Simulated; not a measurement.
# In3Tl3S6, r2SCAN: a self-consistent calculation at fixed positions

Program: an electronic-structure code (development build), plane waves with its own PAW datasets. The cell is a slab in vacuum. It was generated, and needn't be a real material.

## Input

Lengths are in Å, energies in eV and positions fractional. Keys for the starting density, mixing and convergence are left out.

```yaml
crystal:
  lattice:
    - [3.670572, 0.0, 0.0]
    - [1.79463, 7.129763, 0.0]
    - [0.0, 0.0, 25.83348438]
  atoms:
    - { symbol: In, position: [0.549023, 0.523781, 0.32903034] }
    - { symbol: In, position: [0.044907, 0.56903, 0.45771206] }
    - { symbol: In, position: [0.505305, 0.593377, 0.57992034] }
    - { symbol: Tl, position: [0.302658, 0.042737, 0.39400089] }
    - { symbol: Tl, position: [0.776481, 0.090443, 0.51852842] }
    - { symbol: Tl, position: [0.284278, 0.149471, 0.6434388] }
    - { symbol: S, position: [0.962003, 0.716676, 0.36621849] }
    - { symbol: S, position: [0.441531, 0.757641, 0.49107345] }
    - { symbol: S, position: [0.905331, 0.832835, 0.61101961] }
    - { symbol: S, position: [0.642803, 0.345218, 0.42510954] }
    - { symbol: S, position: [0.139741, 0.397783, 0.5486241] }
    - { symbol: S, position: [0.618859, 0.451736, 0.67096967] }
kpoints:
  mp_grid: { grid: [5, 3, 1], shift: [0.0, 0.0, 0.0] }
magnetization:
  spin_polarized: false
scf:
  occupations: { method: gaussian, width: 0.1167 }
  lower_state_search: "off"
hamiltonian:
  pseudopotentials: { kind: paw }
  xc: r2scan
efield:
  axis: 3
  dipole_correction: true
  amplitude: -0.237
basis:
  ecutwfc: 500
```

## Result

- Free energy: -56649.7147 eV per cell, -4720.8096 eV per atom (its zero depends on the PAW datasets)
- Energy extrapolated to zero smearing: -56649.6812 eV per cell
- Valence electrons: 114
- k-points at the start of the run: 8
- Spin: not polarised

Electrons near each atom are the smooth valence density's integral over a sphere (radii in Å: In 1.40, Tl 1.40, S 1.32). The spheres may overlap, only waves up to 11 Å⁻¹ are summed, and the values aren't ionic charges.

| Atom | Electrons |
|---|---|
| In 1 | 11.42 |
| In 2 | 11.60 |
| In 3 | 11.59 |
| Tl 4 | 11.20 |
| Tl 5 | 11.24 |
| Tl 6 | 11.15 |
| S 7 | 5.45 |
| S 8 | 5.51 |
| S 9 | 5.24 |
| S 10 | 5.40 |
| S 11 | 5.52 |
| S 12 | 5.09 |

Long-wave Fourier components of the smooth valence density, as the integral over the cell of the density times exp(-iG·r), in electrons:

| h k l | d, Å | Re | Im |
|---|---|---|---|
| 0 0 1 | 25.834 | -88.9 | -1.41 |
| 0 0 2 | 12.917 | 33.9 | 0.57 |
| 0 0 3 | 8.611 | 10.4 | 1.71 |
| 0 1 0 | 7.130 | -14.7 | 0.52 |
| 0 1 1 | 6.873 | 16.1 | 4.32 |
| 0 1 -1 | 6.873 | 1.92 | -7.28 |
| 0 0 4 | 6.458 | -20.3 | -2.55 |
| 0 1 2 | 6.242 | -5.48 | -1.00 |
| 0 1 -2 | 6.242 | 7.32 | 7.28 |
| 0 1 3 | 5.492 | -5.04 | -6.92 |
| 0 1 -3 | 5.492 | -1.79 | 0.40 |
| 0 0 5 | 5.167 | 5.49 | 0.70 |
| 0 1 4 | 4.787 | 5.71 | 9.47 |
| 0 1 -4 | 4.787 | -11.4 | -7.59 |

This state isn't known to be the ground state.
